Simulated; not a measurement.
# Os2Hf2, a composed functional: a self-consistent calculation at fixed positions

Program: an electronic-structure code (development build), plane waves with its own PAW datasets. The cell is strained, with displaced atoms. It was generated, and needn't be a real material.

## Input

Lengths are in Å, energies in eV and positions fractional. Keys for the starting density, mixing and convergence are left out.

```yaml
crystal:
  lattice:
    - [3.191426, 0.071329, -3.139833]
    - [0.029305, 3.105182, -0.042023]
    - [3.216547, -0.012718, 3.164954]
  atoms:
    - { symbol: Os, position: [0.996011, 0.507667, 0.521037], spin: 2.0 }
    - { symbol: Os, position: [0.501819, 0.51907, 0.996935], spin: 2.0 }
    - { symbol: Hf, position: [0.008798, 0.006581, 0.997843], spin: 0.0 }
    - { symbol: Hf, position: [0.490778, 0.007965, 0.504174], spin: 0.0 }
kpoints:
  mp_grid: { grid: [4, 6, 4], shift: [0, 0, 0] }
magnetization:
  spin_polarized: true
scf:
  occupations: { method: fermi_dirac, width: 0.0182 }
hamiltonian:
  pseudopotentials: { kind: paw }
  xc:
    exchange: pbe
    correlation: pbe
    exx: { coeff: 0.111, omega: 0.153 }
basis:
  ecutwfc: 420
```

## Result

- Free energy: -54215.3847 eV per cell, -13553.8462 eV per atom (its zero depends on the PAW datasets)
- Energy extrapolated to zero smearing: -54215.3840 eV per cell
- Valence electrons: 84
- k-points at the start of the run: 52
- Spin: collinear, with every site's spin moment under 0.01 μB

Electrons near each atom are the smooth valence density's integral over a sphere (radii in Å: Os 1.40, Hf 1.40). The spheres may overlap, only waves up to 11 Å⁻¹ are summed, and the values aren't ionic charges.

| Atom | Electrons |
|---|---|
| Os 1 | 15.18 |
| Os 2 | 15.17 |
| Hf 3 | 24.49 |
| Hf 4 | 24.47 |

Long-wave Fourier components of the smooth valence density, as its integral over the cell times exp(-iG·r), in electrons:

| h k l | d, Å | Re | Im |
|---|---|---|---|
| 0 0 1 | 4.512 | 0.11 | 2.74 |
| 1 0 0 | 4.475 | 0.00 | -1.97 |
| 1 0 1 | 3.204 | 16.9 | 0.80 |
| 1 0 -1 | 3.151 | 16.8 | -0.95 |
| 0 1 0 | 3.104 | 16.8 | -0.04 |
| 1 1 0 | 2.590 | -0.14 | -2.46 |
| 0 1 -1 | 2.565 | 0.03 | 1.21 |
| 0 1 1 | 2.550 | -0.04 | 0.17 |
| 1 -1 0 | 2.513 | 0.06 | -1.58 |
| 0 0 2 | 2.256 | 39.8 | -1.75 |
| 1 1 1 | 2.250 | 39.8 | -3.06 |
| 1 1 -1 | 2.242 | 39.6 | -1.29 |
| 2 0 0 | 2.237 | 39.5 | 0.24 |
| 1 -1 1 | 2.209 | 38.9 | 1.51 |

This state isn't known to be the ground state.
